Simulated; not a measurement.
# Pb2Cr2F4, a composed functional: a self-consistent calculation at fixed positions

Program: an electronic-structure code (development build), plane waves with its own PAW datasets. The cell is a known structure type with other elements put in, at an estimated volume. It was generated, and needn't be a real material.

## Input

Lengths are in Å, energies in eV and positions fractional. Keys for the starting density, mixing and convergence are left out.

```yaml
crystal:
  lattice:
    - [0.0, 0.0, 4.78577639]
    - [4.85766601, -2.80522443, 2.39288819]
    - [4.85766601, 2.80522443, -2.39288819]
  atoms:
    - { symbol: Pb, position: [0.0247, 0.75, 0.25] }
    - { symbol: Pb, position: [0.9753, 0.25, 0.75] }
    - { symbol: Cr, position: [0.5, 0.0, 0.5] }
    - { symbol: Cr, position: [0.5, 0.5, 0.0] }
    - { symbol: F, position: [0.0, 0.354, 0.354] }
    - { symbol: F, position: [0.5, 0.146, 0.146] }
    - { symbol: F, position: [0.0, 0.646, 0.646] }
    - { symbol: F, position: [0.5, 0.854, 0.854] }
kpoints:
  mp_grid: { grid: [5, 4, 4], shift: [0.0, 0.0, 0.0] }
magnetization:
  spin_polarized: false
scf:
  occupations: { method: gaussian, width: 0.1566 }
  lower_state_search: "off"
hamiltonian:
  pseudopotentials: { kind: paw }
  xc: { exchange: { b88: 0.5, pbe: 0.5 }, correlation: pbe }
basis:
  ecutwfc: 420
```

## Result

- Free energy: -33848.3149 eV per cell, -4231.0394 eV per atom (its zero depends on the PAW datasets)
- Energy extrapolated to zero smearing: -33848.1820 eV per cell
- Valence electrons: 84
- k-points at the start of the run: 27
- Spin: not polarised

Electrons near each atom are the smooth valence density's integral over a sphere (radii in Å: Pb 1.40, Cr 1.40, F 0.96). The spheres may overlap, only waves up to 11 Å⁻¹ are summed, and the values aren't ionic charges.

| Atom | Electrons |
|---|---|
| Pb 1 | 11.94 |
| Pb 2 | 11.94 |
| Cr 3 | 13.14 |
| Cr 4 | 13.14 |
| F 5 | 6.73 |
| F 6 | 6.73 |
| F 7 | 6.73 |
| F 8 | 6.73 |

Long-wave Fourier components of the smooth valence density, as its integral over the cell times exp(-iG·r), in electrons:

| h k l | d, Å | Re | Im |
|---|---|---|---|
| 0 1 1 | 4.858 | -8.77 | 0.00 |
| 1 0 -1 | 4.293 | -11.7 | 0.00 |
| 1 1 0 | 4.293 | -11.7 | 0.00 |
| 1 0 0 | 3.641 | -3.43 | 0.00 |
| 1 1 -1 | 3.641 | 3.44 | 0.00 |
| 1 0 -2 | 2.913 | -32.6 | 0.00 |
| 1 1 1 | 2.913 | 32.6 | 0.00 |
| 1 2 0 | 2.913 | -32.6 | 0.00 |
| 1 -1 -1 | 2.913 | 32.6 | 0.00 |
| 0 1 -1 | 2.805 | -11.1 | 0.00 |
| 1 2 1 | 2.682 | 20.6 | 0.00 |
| 1 -1 -2 | 2.682 | 20.6 | 0.00 |
| 0 0 2 | 2.429 | -0.42 | 0.00 |
| 0 2 0 | 2.429 | -0.42 | 0.00 |

This state isn't known to be the ground state.
